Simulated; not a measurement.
# Cs2Ag2Zn2Se6, r2SCAN: a self-consistent calculation at fixed positions

Program: an electronic-structure code (development build), plane waves with its own PAW datasets. The cell is a known structure type with other elements put in, at an estimated volume. It was generated, and needn't be a real material.

## Input

Lengths are in Å, energies in eV and positions fractional. Keys for the starting density, mixing and convergence are left out.

```yaml
crystal:
  lattice:
    - [4.075691, 0.0, 0.0]
    - [2.037846, -7.707187, 0.0]
    - [0.0, 0.0, -10.764053]
  atoms:
    - { symbol: Cs, position: [0.74062, 0.51876, 0.75] }
    - { symbol: Cs, position: [0.25938, 0.48124, 0.25] }
    - { symbol: Ag, position: [0.0, 0.0, 0.0] }
    - { symbol: Ag, position: [0.0, 0.0, 0.5] }
    - { symbol: Zn, position: [0.4595, 0.081, 0.75] }
    - { symbol: Zn, position: [0.5405, 0.919, 0.25] }
    - { symbol: Se, position: [0.38022, 0.23956, 0.93982] }
    - { symbol: Se, position: [0.61978, 0.76044, 0.43982] }
    - { symbol: Se, position: [0.61978, 0.76044, 0.06018] }
    - { symbol: Se, position: [0.38022, 0.23956, 0.56018] }
    - { symbol: Se, position: [0.05448, 0.89104, 0.75] }
    - { symbol: Se, position: [0.94552, 0.10896, 0.25] }
kpoints:
  mp_grid: { grid: [5, 3, 2], shift: [0.5, 0.0, 0.5] }
magnetization:
  spin_polarized: false
scf:
  occupations: { method: fermi_dirac }
  lower_state_search: "off"
hamiltonian:
  pseudopotentials: { kind: paw }
  xc: r2scan
basis:
  ecutwfc: 500
```

## Result

- Free energy: -66106.6354 eV per cell, -5508.8863 eV per atom (its zero depends on the PAW datasets)
- Energy extrapolated to zero smearing: -66106.4772 eV per cell
- Valence electrons: 176
- k-points at the start of the run: 8
- Spin: not polarised

Electrons near each atom are the smooth valence density's integral over a sphere (radii in Å: Cs 1.40, Ag 1.40, Zn 1.40, Se 1.40). The spheres may overlap, only waves up to 11 Å⁻¹ are summed, and the values aren't ionic charges.

| Atom | Electrons |
|---|---|
| Cs 1 | 6.70 |
| Cs 2 | 6.70 |
| Ag 3 | 17.83 |
| Ag 4 | 17.83 |
| Zn 5 | 11.40 |
| Zn 6 | 11.40 |
| Se 7 | 14.95 |
| Se 8 | 14.95 |
| Se 9 | 14.95 |
| Se 10 | 14.95 |
| Se 11 | 15.00 |
| Se 12 | 15.00 |

Long-wave Fourier components of the smooth valence density, as its integral over the cell times exp(-iG·r), in electrons:

| h k l | d, Å | Re | Im |
|---|---|---|---|
| 0 1 0 | 7.707 | 67.4 | 0.00 |
| 0 1 1 | 6.266 | 12.0 | 0.00 |
| 0 1 -1 | 6.266 | -12.0 | 0.00 |
| 0 0 2 | 5.382 | 12.6 | 0.00 |
| 0 1 2 | 4.413 | 5.84 | 0.00 |
| 0 1 -2 | 4.413 | 5.84 | 0.00 |
| 1 0 0 | 3.940 | -2.68 | 0.00 |
| 1 1 0 | 3.940 | -2.68 | 0.00 |
| 0 2 0 | 3.854 | 3.04 | 0.00 |
| 1 0 1 | 3.700 | 16.9 | 0.00 |
| 1 0 -1 | 3.700 | -16.9 | 0.00 |
| 1 1 1 | 3.700 | -16.9 | 0.00 |
| 1 1 -1 | 3.700 | 16.9 | 0.00 |
| 0 2 1 | 3.628 | -3.81 | 0.00 |

This state isn't known to be the ground state.
